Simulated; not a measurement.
# Pt4Sr2Cd8, r2SCAN: a self-consistent calculation at fixed positions

Program: an electronic-structure code (development build), plane waves with its own PAW datasets. The cell is a slab in vacuum. It was generated, and needn't be a real material.

## Input

Lengths are in Å, energies in eV and positions fractional. Keys for the starting density, mixing and convergence are left out.

```yaml
crystal:
  lattice:
    - [8.303981, 0.0, 0.0]
    - [0.103534, -8.372921, 0.0]
    - [0.0, 0.0, 16.616111]
  atoms:
    - { symbol: Pt, position: [0.270398, 0.284037, 0.056785] }
    - { symbol: Pt, position: [0.802634, 0.17587, 0.188917] }
    - { symbol: Pt, position: [0.745545, 0.746363, 0.06498] }
    - { symbol: Pt, position: [0.20391, 0.789259, 0.202916] }
    - { symbol: Sr, position: [0.994079, 0.986658, 0.099131] }
    - { symbol: Sr, position: [0.508295, 0.502076, 0.18928] }
    - { symbol: Cd, position: [0.411615, 0.849651, 0.085316] }
    - { symbol: Cd, position: [0.317986, 0.064294, 0.200399] }
    - { symbol: Cd, position: [0.56576, 0.161019, 0.059788] }
    - { symbol: Cd, position: [0.650351, 0.899072, 0.185843] }
    - { symbol: Cd, position: [0.089868, 0.322095, 0.20394] }
    - { symbol: Cd, position: [0.14095, 0.591414, 0.069246] }
    - { symbol: Cd, position: [0.918183, 0.680547, 0.195324] }
    - { symbol: Cd, position: [0.829767, 0.44804, 0.05493] }
kpoints:
  mp_grid: { grid: [2, 2, 1], shift: [0.0, 0.0, 0.0] }
magnetization:
  spin_polarized: false
scf:
  occupations: { method: cold, width: 0.0419 }
  lower_state_search: "off"
hamiltonian:
  pseudopotentials: { kind: paw }
  xc: r2scan
basis:
  ecutwfc: 500
```

## Result

- Free energy: -123399.4970 eV per cell, -8814.2498 eV per atom (its zero depends on the PAW datasets)
- Energy extrapolated to zero smearing: -123399.4952 eV per cell
- Valence electrons: 252
- k-points at the start of the run: 4
- Spin: not polarised

Electrons near each atom are the smooth valence density's integral over a sphere (radii in Å: Pt 1.40, Sr 1.40, Cd 1.40). The spheres may overlap, only waves up to 11 Å⁻¹ are summed, and the values aren't ionic charges.

| Atom | Electrons |
|---|---|
| Pt 1 | 16.86 |
| Pt 2 | 16.98 |
| Pt 3 | 17.06 |
| Pt 4 | 17.09 |
| Sr 5 | 8.18 |
| Sr 6 | 7.92 |
| Cd 7 | 18.85 |
| Cd 8 | 18.86 |
| Cd 9 | 18.70 |
| Cd 10 | 18.96 |
| Cd 11 | 18.72 |
| Cd 12 | 18.74 |
| Cd 13 | 18.89 |
| Cd 14 | 18.72 |

Long-wave Fourier components of the smooth valence density, as its integral over the cell times exp(-iG·r), in electrons:

| h k l | d, Å | Re | Im |
|---|---|---|---|
| 0 0 1 | 16.616 | 154 | -168 |
| 0 1 0 | 8.373 | 11.6 | 9.88 |
| 0 0 2 | 8.308 | -14.5 | -161 |
| 1 0 0 | 8.303 | 9.05 | -2.46 |
| 0 1 1 | 7.477 | 8.07 | -13.7 |
| 0 1 -1 | 7.477 | -12.4 | 22.8 |
| 1 0 1 | 7.428 | -7.65 | -9.40 |
| 1 0 -1 | 7.428 | 2.73 | 15.8 |
| 1 1 0 | 5.933 | -52.6 | 2.26 |
| 0 1 2 | 5.897 | -13.0 | -17.1 |
| 0 1 -2 | 5.897 | -36.8 | 4.64 |
| 1 0 2 | 5.873 | -17.0 | 6.49 |
| 1 0 -2 | 5.873 | -19.2 | 11.1 |
| 1 -1 0 | 5.860 | -35.8 | -5.83 |

This state isn't known to be the ground state.
